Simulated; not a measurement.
# NbRu3, r2SCAN: a self-consistent calculation at fixed positions

Program: an electronic-structure code (development build), plane waves with its own PAW datasets. The cell is strained, with displaced atoms. It was generated, and needn't be a real material.

## Input

Lengths are in Å, energies in eV and positions fractional. Keys for the starting density, mixing and convergence are left out.

```yaml
crystal:
  lattice:
    - [3.848482, 0.002768, -0.009873]
    - [0.002768, 3.97282, -0.005156]
    - [-0.009873, -0.005156, 3.91521]
  atoms:
    - { symbol: Nb, position: [0.001428, 0.001351, 0.999277] }
    - { symbol: Ru, position: [4.0e-06, 0.499882, 0.494646] }
    - { symbol: Ru, position: [0.500575, 0.993322, 0.492079] }
    - { symbol: Ru, position: [0.502363, 0.50505, 0.987781] }
kpoints:
  mp_grid: { grid: [5, 5, 5], shift: [0.0, 0.0, 0.5] }
magnetization:
  spin_polarized: false
scf:
  occupations: { method: fermi_dirac }
  lower_state_search: "off"
hamiltonian:
  pseudopotentials: { kind: paw }
  xc: r2scan
basis:
  ecutwfc: 500
```

## Result

- Free energy: -22236.3268 eV per cell, -5559.0817 eV per atom (its zero depends on the PAW datasets)
- Energy extrapolated to zero smearing: -22236.2488 eV per cell
- Valence electrons: 61
- k-points at the start of the run: 63
- Spin: not polarised

Electrons near each atom are the smooth valence density's integral over a sphere (radii in Å: Nb 1.40, Ru 1.40). The spheres may overlap, only waves up to 11 Å⁻¹ are summed, and the values aren't ionic charges.

| Atom | Electrons |
|---|---|
| Nb 1 | 11.47 |
| Ru 2 | 15.31 |
| Ru 3 | 15.32 |
| Ru 4 | 15.31 |

Long-wave Fourier components of the smooth valence density, as its integral over the cell times exp(-iG·r), in electrons:

| h k l | d, Å | Re | Im |
|---|---|---|---|
| 0 1 0 | 3.973 | -3.11 | 0.79 |
| 0 0 1 | 3.915 | -3.13 | -0.05 |
| 1 0 0 | 3.848 | -3.11 | 0.14 |
| 0 1 -1 | 2.792 | -2.78 | 0.68 |
| 0 1 1 | 2.785 | -2.78 | -0.95 |
| 1 1 0 | 2.766 | -2.82 | -0.88 |
| 1 -1 0 | 2.762 | -2.80 | 0.56 |
| 1 0 -1 | 2.752 | -2.78 | 0.56 |
| 1 0 1 | 2.738 | -2.78 | -0.47 |
| 1 1 -1 | 2.265 | 25.4 | -1.26 |
| 1 -1 -1 | 2.259 | 25.3 | -1.34 |
| 1 -1 1 | 2.255 | 25.2 | 0.92 |
| 1 1 1 | 2.253 | 25.2 | 0.99 |
| 0 2 0 | 1.986 | 20.6 | 0.07 |

This state isn't known to be the ground state.
